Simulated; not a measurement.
# Au15AgSn16, r2SCAN: a self-consistent calculation at fixed positions

Program: an electronic-structure code (development build), plane waves with its own PAW datasets. The cell is a crystal's, with a point defect. It was generated, and needn't be a real material.

## Input

Lengths are in Å, energies in eV and positions fractional. Keys for the starting density, mixing and convergence are left out.

```yaml
crystal:
  lattice:
    - [6.392232, 3.693712, -0.042398]
    - [-4.413088, 7.587456, 5.676334]
    - [4.275405, -7.474078, 5.414857]
  atoms:
    - { symbol: Au, position: [0.008226, 0.9909, 0.004465] }
    - { symbol: Au, position: [0.994036, 0.504706, 0.492666] }
    - { symbol: Au, position: [0.009535, 0.736992, 0.25027] }
    - { symbol: Au, position: [0.984554, 0.249662, 0.749498] }
    - { symbol: Ag, position: [0.505121, 0.626364, 0.372435] }
    - { symbol: Au, position: [0.492122, 0.123148, 0.872379] }
    - { symbol: Au, position: [0.503516, 0.875063, 0.120277] }
    - { symbol: Au, position: [0.506801, 0.370181, 0.618571] }
    - { symbol: Au, position: [0.983868, 0.256115, 0.259095] }
    - { symbol: Au, position: [0.981628, 0.74972, 0.773204] }
    - { symbol: Au, position: [0.004856, 0.496107, 0.980317] }
    - { symbol: Au, position: [0.992446, 0.985085, 0.497622] }
    - { symbol: Au, position: [0.496435, 0.384902, 0.140577] }
    - { symbol: Au, position: [0.497415, 0.890803, 0.637065] }
    - { symbol: Au, position: [0.515295, 0.145039, 0.389195] }
    - { symbol: Au, position: [0.472558, 0.632433, 0.864078] }
    - { symbol: Sn, position: [0.16596, 0.738868, 0.49069] }
    - { symbol: Sn, position: [0.150943, 0.250689, 0.003119] }
    - { symbol: Sn, position: [0.165292, 0.001992, 0.26047] }
    - { symbol: Sn, position: [0.159463, 0.506551, 0.734766] }
    - { symbol: Sn, position: [0.672048, 0.120202, 0.11522] }
    - { symbol: Sn, position: [0.667648, 0.618239, 0.624196] }
    - { symbol: Sn, position: [0.675643, 0.866729, 0.36771] }
    - { symbol: Sn, position: [0.663603, 0.369341, 0.884697] }
    - { symbol: Sn, position: [0.341157, 0.379779, 0.379559] }
    - { symbol: Sn, position: [0.324577, 0.887598, 0.873728] }
    - { symbol: Sn, position: [0.330827, 0.628099, 0.129303] }
    - { symbol: Sn, position: [0.346957, 0.113527, 0.619046] }
    - { symbol: Sn, position: [0.818217, 0.505496, 0.262749] }
    - { symbol: Sn, position: [0.830493, 0.995006, 0.746281] }
    - { symbol: Sn, position: [0.848598, 0.745735, 0.999039] }
    - { symbol: Sn, position: [0.822144, 0.259918, 0.502607] }
kpoints:
  mp_grid: { grid: [3, 2, 2], shift: [0.5, 0.5, 0.5] }
magnetization:
  spin_polarized: false
scf:
  occupations: { method: gaussian, width: 0.2392 }
  lower_state_search: "off"
hamiltonian:
  pseudopotentials: { kind: paw }
  xc: r2scan
basis:
  ecutwfc: 500
```

## Result

- Free energy: -301675.1917 eV per cell, -9427.3497 eV per atom (its zero depends on the PAW datasets)
- Energy extrapolated to zero smearing: -301674.9435 eV per cell
- Valence electrons: 528
- k-points at the start of the run: 6
- Spin: not polarised

Electrons near each atom are the smooth valence density's integral over a sphere (radii in Å: Au 1.40, Ag 1.40, Sn 1.40). The spheres may overlap, only waves up to 11 Å⁻¹ are summed, and the values aren't ionic charges.

| Atom | Electrons |
|---|---|
| Au 1 | 18.04 |
| Au 2 | 18.08 |
| Au 3 | 18.04 |
| Au 4 | 17.96 |
| Ag 5 | 18.32 |
| Au 6 | 18.06 |
| Au 7 | 17.92 |
| Au 8 | 18.09 |
| Au 9 | 17.99 |
| Au 10 | 18.10 |
| Au 11 | 17.99 |
| Au 12 | 17.98 |
| Au 13 | 18.02 |
| Au 14 | 18.05 |
| Au 15 | 18.07 |
| Au 16 | 17.95 |
| Sn 17 | 12.24 |
| Sn 18 | 12.17 |
| Sn 19 | 12.17 |
| Sn 20 | 12.26 |
| Sn 21 | 12.21 |
| Sn 22 | 12.24 |
| Sn 23 | 12.22 |
| Sn 24 | 12.20 |
| Sn 25 | 12.25 |
| Sn 26 | 12.28 |
| Sn 27 | 12.23 |
| Sn 28 | 12.24 |
| Sn 29 | 12.30 |
| Sn 30 | 12.23 |
| Sn 31 | 12.30 |
| Sn 32 | 12.33 |

Long-wave Fourier components of the smooth valence density, as its integral over the cell times exp(-iG·r), in electrons:

| h k l | d, Å | Re | Im |
|---|---|---|---|
| 0 1 0 | 9.478 | -3.49 | 2.94 |
| 0 0 1 | 9.222 | -4.00 | 0.56 |
| 0 1 -1 | 8.691 | 5.42 | -1.30 |
| 1 0 0 | 7.382 | 0.65 | 5.70 |
| 1 -1 0 | 5.850 | -9.07 | -6.65 |
| 1 1 0 | 5.798 | 4.76 | 6.69 |
| 1 0 -1 | 5.792 | 5.01 | -5.68 |
| 1 0 1 | 5.735 | 6.54 | -6.31 |
| 1 1 -1 | 5.629 | -1.42 | 6.29 |
| 1 -1 1 | 5.624 | -0.97 | -3.14 |
| 0 1 1 | 5.543 | 6.94 | 12.7 |
| 0 2 -1 | 5.200 | -3.24 | -3.65 |
| 0 1 -2 | 5.073 | 8.01 | 1.07 |
| 0 2 0 | 4.739 | 1.97 | 0.75 |

This state isn't known to be the ground state.
